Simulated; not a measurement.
# Mn4Ge2O8, r2SCAN: a self-consistent calculation at fixed positions

Program: an electronic-structure code (development build), plane waves with its own PAW datasets. The cell is a slab in vacuum. It was generated, and needn't be a real material.

## Input

Lengths are in Å, energies in eV and positions fractional. Keys for the starting density, mixing and convergence are left out.

```yaml
crystal:
  lattice:
    - [9.080312, 0.0, 0.0]
    - [0.146597, -5.167093, 0.0]
    - [0.0, 0.0, 12.712776]
  atoms:
    - { symbol: Mn, position: [0.32305, 0.060488, 0.055207] }
    - { symbol: Mn, position: [0.66564, 0.93342, 0.05469] }
    - { symbol: Mn, position: [0.168711, 0.554607, 0.060981] }
    - { symbol: Mn, position: [0.820084, 0.434768, 0.0573] }
    - { symbol: Ge, position: [0.000812, 0.986124, 0.177016] }
    - { symbol: Ge, position: [0.502828, 0.499854, 0.164094] }
    - { symbol: O, position: [0.045616, 0.224997, 0.056282] }
    - { symbol: O, position: [0.95427, 0.763798, 0.054161] }
    - { symbol: O, position: [0.452177, 0.740901, 0.056667] }
    - { symbol: O, position: [0.551718, 0.261446, 0.054935] }
    - { symbol: O, position: [0.30901, 0.361915, 0.170555] }
    - { symbol: O, position: [0.683163, 0.648034, 0.173314] }
    - { symbol: O, position: [0.190876, 0.881797, 0.17008] }
    - { symbol: O, position: [0.816664, 0.147957, 0.176252] }
kpoints:
  mp_grid: { grid: [2, 4, 1], shift: [0.0, 0.0, 0.0] }
magnetization:
  spin_polarized: false
scf:
  occupations: { method: fermi_dirac }
  lower_state_search: "off"
hamiltonian:
  pseudopotentials: { kind: paw }
  xc: r2scan
basis:
  ecutwfc: 500
```

## Result

- Free energy: -28751.6231 eV per cell, -2053.6874 eV per atom (its zero depends on the PAW datasets)
- Energy extrapolated to zero smearing: -28751.3521 eV per cell
- Valence electrons: 136
- k-points at the start of the run: 6
- Spin: not polarised

Electrons near each atom are the smooth valence density's integral over a sphere (radii in Å: Mn 1.40, Ge 1.40, O 0.95). The spheres may overlap, only waves up to 11 Å⁻¹ are summed, and the values aren't ionic charges.

| Atom | Electrons |
|---|---|
| Mn 1 | 14.18 |
| Mn 2 | 14.19 |
| Mn 3 | 14.13 |
| Mn 4 | 14.05 |
| Ge 5 | 13.66 |
| Ge 6 | 13.75 |
| O 7 | 5.57 |
| O 8 | 5.58 |
| O 9 | 5.65 |
| O 10 | 5.65 |
| O 11 | 5.57 |
| O 12 | 5.61 |
| O 13 | 5.63 |
| O 14 | 5.58 |

Long-wave Fourier components of the smooth valence density, as its integral over the cell times exp(-iG·r), in electrons:

| h k l | d, Å | Re | Im |
|---|---|---|---|
| 0 0 1 | 12.713 | 101 | -73.4 |
| 1 0 0 | 9.077 | -0.33 | 0.07 |
| 1 0 1 | 7.387 | -1.55 | -0.74 |
| 1 0 -1 | 7.387 | -1.18 | 0.63 |
| 0 0 2 | 6.356 | 31.8 | -89.7 |
| 1 0 2 | 5.207 | -3.08 | 0.97 |
| 1 0 -2 | 5.207 | -1.55 | -0.78 |
| 0 1 0 | 5.167 | 0.90 | 0.25 |
| 0 1 1 | 4.787 | 0.34 | -0.45 |
| 0 1 -1 | 4.787 | -0.44 | 0.47 |
| 1 1 0 | 4.546 | 8.05 | -1.76 |
| 2 0 0 | 4.538 | -2.74 | -2.72 |
| 1 -1 0 | 4.437 | 9.06 | -1.16 |
| 1 1 1 | 4.281 | -5.75 | -18.5 |

This state isn't known to be the ground state.
